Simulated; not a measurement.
# K2Cd2Sn2, a composed functional: a self-consistent calculation at fixed positions

Program: an electronic-structure code (development build), plane waves with its own PAW datasets. The cell is a known structure type with other elements put in, at an estimated volume. It was generated, and needn't be a real material.

## Input

Lengths are in Å, energies in eV and positions fractional. Keys for the starting density, mixing and convergence are left out.

```yaml
crystal:
  lattice:
    - [4.222812, 0.0, 0.0]
    - [-2.111406, 3.657067, 0.0]
    - [0.0, 0.0, 13.219443]
  atoms:
    - { symbol: K, position: [0.3333, 0.6667, 0.0] }
    - { symbol: K, position: [0.6666, 0.3333, 0.5] }
    - { symbol: Cd, position: [0.3333, 0.6667, 0.6709] }
    - { symbol: Cd, position: [0.6666, 0.3333, 0.1709] }
    - { symbol: Sn, position: [0.0, 0.0, 0.2742] }
    - { symbol: Sn, position: [0.0, 0.0, 0.7742] }
kpoints:
  mp_grid: { grid: [5, 5, 2], shift: [0.0, 0.0, 0.0] }
magnetization:
  spin_polarized: false
scf:
  occupations: { method: fermi_dirac }
  lower_state_search: "off"
hamiltonian:
  pseudopotentials: { kind: paw }
  xc: { exchange: { rpw86: 0.35, slater: 0.65 }, correlation: pbe }
basis:
  ecutwfc: 420
```

## Result

- Free energy: -31120.8373 eV per cell, -5186.8062 eV per atom (its zero depends on the PAW datasets)
- Energy extrapolated to zero smearing: -31120.7964 eV per cell
- Valence electrons: 86
- k-points at the start of the run: 18
- Spin: not polarised

Electrons near each atom are the smooth valence density's integral over a sphere (radii in Å: K 1.40, Cd 1.40, Sn 1.40). The spheres may overlap, only waves up to 11 Å⁻¹ are summed, and the values aren't ionic charges.

| Atom | Electrons |
|---|---|
| K 1 | 7.83 |
| K 2 | 7.83 |
| Cd 3 | 18.82 |
| Cd 4 | 18.82 |
| Sn 5 | 12.19 |
| Sn 6 | 12.19 |

Long-wave Fourier components of the smooth valence density, as its integral over the cell times exp(-iG·r), in electrons:

| h k l | d, Å | Re | Im |
|---|---|---|---|
| 0 0 2 | 6.610 | -28.1 | -23.2 |
| 0 1 0 | 3.657 | -1.99 | 0.00 |
| 1 0 0 | 3.657 | -2.00 | -0.01 |
| 1 -1 0 | 3.657 | -2.00 | -0.01 |
| 0 1 1 | 3.525 | -22.5 | -2.28 |
| 0 1 -1 | 3.525 | 22.5 | -2.28 |
| 1 0 1 | 3.525 | 22.5 | 2.29 |
| 1 0 -1 | 3.525 | -22.5 | 2.28 |
| 1 -1 1 | 3.525 | -22.5 | -2.29 |
| 1 -1 -1 | 3.525 | 22.5 | -2.28 |
| 0 0 4 | 3.305 | 13.4 | 16.1 |
| 0 1 2 | 3.200 | -14.0 | 16.8 |
| 0 1 -2 | 3.200 | -14.0 | -16.8 |
| 1 0 2 | 3.200 | -14.0 | 16.8 |

This state isn't known to be the ground state.
